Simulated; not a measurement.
# CuS2Cr, PBE: a self-consistent calculation at fixed positions

Program: an electronic-structure code (development build), plane waves with its own PAW datasets. The cell is a known structure type with other elements put in, then strained and with its atoms displaced. It was generated, and needn't be a real material.

## Input

Lengths are in Å, energies in eV and positions fractional. Keys for the starting density, mixing and convergence are left out.

```yaml
crystal:
  lattice:
    - [3.239962, 0.031677, 0.002324]
    - [-1.592548, 2.839543, -0.039832]
    - [-1.606036, 0.843737, 6.598002]
  atoms:
    - { symbol: Cu, position: [0.14401, 0.828568, 0.477293], spin: 1, spin_axis: [-0.55206, -0.75857, -0.34613] }
    - { symbol: S, position: [0.362373, 0.60976, 0.157873] }
    - { symbol: Cr, position: [0.033746, 0.060389, 0.981984], spin: 3, spin_axis: [-0.01578, -0.34628, -0.938] }
    - { symbol: S, position: [0.608693, 0.409302, 0.821649] }
kpoints:
  mp_grid: { grid: [6, 6, 3], shift: [0.5, 0.5, 0.0] }
magnetization:
  noncollinear: true
  spin_orbit: false
scf:
  occupations: { method: fermi_dirac }
hamiltonian:
  pseudopotentials: { kind: paw }
  xc: pbe
basis:
  ecutwfc: 420
```

## Result

- Free energy: -11806.3530 eV per cell, -2951.5882 eV per atom (its zero depends on the PAW datasets)
- Energy extrapolated to zero smearing: -11806.3156 eV per cell
- Valence electrons: 45
- k-points at the start of the run: 54
- Spin: spinor wavefunctions
- Total spin moment of the cell: about (-0.1, -0.9, -2.3) μB

Electrons near each atom are the smooth valence density's integral over a sphere (radii in Å: Cu 1.40, S 1.32, Cr 1.40). The spheres may overlap, only waves up to 11 Å⁻¹ are summed, and the values aren't ionic charges. The spin moments are the program's own, under a smooth weight round each atom that overlaps its neighbours', so an atom can show some of a neighbour's spin and they needn't add up to the total.

| Atom | Electrons | Spin moment (x, y, z), μB |
|---|---|---|
| Cu 1 | 17.99 | 0.00, -0.02, -0.04 |
| S 2 | 5.69 | 0.00, -0.05, -0.14 |
| Cr 3 | 14.66 | -0.04, -0.71, -1.88 |
| S 4 | 5.77 | 0.00, -0.06, -0.16 |

Long-wave Fourier components of the smooth valence density, as the integral over the cell of the density times exp(-iG·r), in electrons:

| h k l | d, Å | Re | Im |
|---|---|---|---|
| 0 0 1 | 6.610 | -0.04 | -0.78 |
| 0 0 2 | 3.305 | 21.2 | 6.12 |
| 0 1 0 | 2.836 | 11.3 | 9.31 |
| 1 0 0 | 2.808 | 14.2 | -13.3 |
| 1 -1 -1 | 2.761 | 12.8 | 12.1 |
| 1 0 -1 | 2.740 | 2.56 | 9.26 |
| 0 1 1 | 2.723 | 4.22 | -15.4 |
| 1 -1 0 | 2.700 | 3.81 | -11.1 |
| 0 1 -1 | 2.503 | -3.94 | -14.2 |
| 1 0 1 | 2.452 | -4.72 | 7.71 |
| 1 -1 -2 | 2.419 | -3.47 | -10.5 |
| 1 0 -2 | 2.323 | 14.5 | -15.2 |
| 1 -1 1 | 2.301 | 13.3 | 14.9 |
| 0 1 2 | 2.287 | 12.6 | 11.3 |

This state isn't known to be the ground state.
